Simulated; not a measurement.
# F6Mo2, a composed functional: a self-consistent calculation at fixed positions

Program: an electronic-structure code (development build), plane waves with its own PAW datasets. The cell matches entry 4124659 of the Crystallography Open Database, at 1.012 times its volume per atom.

## Input

Lengths are in Å, energies in eV and positions fractional. Keys for the starting density, mixing and convergence are left out.

```yaml
crystal:
  lattice:
    - [5.68789671, 0.0, 0.0]
    - [3.28517696, 4.64325515, 0.0]
    - [3.28517696, 1.69996436, 4.32087408]
  atoms:
    - { symbol: F, position: [0.88, 0.62, 0.25] }
    - { symbol: F, position: [0.25, 0.88, 0.62] }
    - { symbol: F, position: [0.62, 0.25, 0.88] }
    - { symbol: F, position: [0.12, 0.38, 0.75] }
    - { symbol: F, position: [0.75, 0.12, 0.38] }
    - { symbol: F, position: [0.38, 0.75, 0.12] }
    - { symbol: Mo, position: [0.0, 0.0, 0.0] }
    - { symbol: Mo, position: [0.5, 0.5, 0.5] }
kpoints:
  mp_grid: { grid: [4, 4, 4], shift: [0.5, 0.5, 0.5] }
magnetization:
  spin_polarized: false
scf:
  occupations: { method: fermi_dirac, width: 0.0136 }
  lower_state_search: "off"
hamiltonian:
  pseudopotentials: { kind: paw }
  xc: { exchange: { slater: 0.64, b88: 0.36 }, correlation: lyp }
basis:
  ecutwfc: 420
```

## Result

- Free energy: -14481.0886 eV per cell, -1810.1361 eV per atom (its zero depends on the PAW datasets)
- Energy extrapolated to zero smearing: -14481.0815 eV per cell
- Valence electrons: 70
- k-points at the start of the run: 10
- Spin: not polarised

Electrons near each atom are the smooth valence density's integral over a sphere (radii in Å: F 0.96, Mo 1.40). The spheres may overlap, only waves up to 11 Å⁻¹ are summed, and the values aren't ionic charges.

| Atom | Electrons |
|---|---|
| F 1 | 6.70 |
| F 2 | 6.70 |
| F 3 | 6.70 |
| F 4 | 6.70 |
| F 5 | 6.70 |
| F 6 | 6.70 |
| Mo 7 | 12.77 |
| Mo 8 | 12.77 |

Long-wave Fourier components of the smooth valence density, as its integral over the cell times exp(-iG·r), in electrons:

| h k l | d, Å | Re | Im |
|---|---|---|---|
| 1 0 1 | 3.837 | 23.0 | 0.00 |
| 1 1 0 | 3.837 | 23.0 | 0.00 |
| 0 1 1 | 3.837 | 23.0 | 0.00 |
| 1 2 1 | 2.825 | 10.5 | 0.00 |
| 2 1 1 | 2.825 | 10.5 | 0.00 |
| 1 1 2 | 2.825 | 10.5 | 0.00 |
| 1 -1 0 | 2.614 | -1.10 | 0.00 |
| 0 1 -1 | 2.614 | -1.10 | 0.00 |
| 1 0 -1 | 2.614 | -1.10 | 0.00 |
| 2 2 2 | 2.410 | -16.3 | 0.00 |
| 1 2 0 | 2.298 | 22.1 | 0.00 |
| 2 0 1 | 2.298 | 22.1 | 0.00 |
| 0 2 1 | 2.298 | -22.1 | 0.00 |
| 1 0 2 | 2.298 | -22.1 | 0.00 |

This state isn't known to be the ground state.
